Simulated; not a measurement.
# W4Zr2, PBE: a self-consistent calculation at fixed positions

Program: an electronic-structure code (development build), plane waves with its own PAW datasets. The cell matches entry 4031775 of the Crystallography Open Database, at 0.982 times its volume per atom.

## Input

Lengths are in Å, energies in eV and positions fractional. Keys for the starting density, mixing and convergence are left out.

```yaml
crystal:
  lattice:
    - [0.0, 3.791962, 3.791962]
    - [3.791962, 0.0, 3.791962]
    - [3.791962, 3.791962, 0.0]
  atoms:
    - { symbol: W, position: [0.625, 0.625, 0.625] }
    - { symbol: W, position: [0.125, 0.625, 0.625] }
    - { symbol: W, position: [0.625, 0.625, 0.125] }
    - { symbol: W, position: [0.625, 0.125, 0.625] }
    - { symbol: Zr, position: [0.0, 0.0, 0.0] }
    - { symbol: Zr, position: [0.25, 0.25, 0.25] }
kpoints:
  mp_grid: { grid: [4, 4, 4], shift: [0.0, 0.0, 0.0] }
magnetization:
  spin_polarized: false
scf:
  occupations: { method: fermi_dirac }
  lower_state_search: "off"
hamiltonian:
  pseudopotentials: { kind: paw }
  xc: pbe
basis:
  ecutwfc: 420
```

## Result

- Free energy: -49907.9080 eV per cell, -8317.9847 eV per atom (its zero depends on the PAW datasets)
- Energy extrapolated to zero smearing: -49907.8813 eV per cell
- Valence electrons: 80
- k-points at the start of the run: 8
- Spin: not polarised

Electrons near each atom are the smooth valence density's integral over a sphere (radii in Å: W 1.40, Zr 1.40). The spheres may overlap, only waves up to 11 Å⁻¹ are summed, and the values aren't ionic charges.

| Atom | Electrons |
|---|---|
| W 1 | 12.71 |
| W 2 | 12.71 |
| W 3 | 12.71 |
| W 4 | 12.71 |
| Zr 5 | 10.02 |
| Zr 6 | 10.02 |

Long-wave Fourier components of the smooth valence density, as its integral over the cell times exp(-iG·r), in electrons:

| h k l | d, Å | Re | Im |
|---|---|---|---|
| 0 0 1 | 4.379 | -6.03 | 6.03 |
| 0 1 0 | 4.379 | -6.03 | 6.03 |
| 1 0 0 | 4.379 | -6.03 | 6.03 |
| 1 1 1 | 4.379 | -6.03 | -6.03 |
| 0 1 -1 | 2.681 | 10.2 | 0.00 |
| 1 0 -1 | 2.681 | 10.2 | 0.00 |
| 1 1 2 | 2.681 | 10.2 | 0.00 |
| 1 2 1 | 2.681 | 10.2 | 0.00 |
| 1 -1 0 | 2.681 | 10.2 | 0.00 |
| 2 1 1 | 2.681 | 10.2 | 0.00 |
| 0 1 2 | 2.287 | 11.0 | 11.0 |
| 0 2 1 | 2.287 | 11.0 | 11.0 |
| 1 0 2 | 2.287 | 11.0 | 11.0 |
| 1 1 -1 | 2.287 | 11.0 | -11.0 |

This state isn't known to be the ground state.
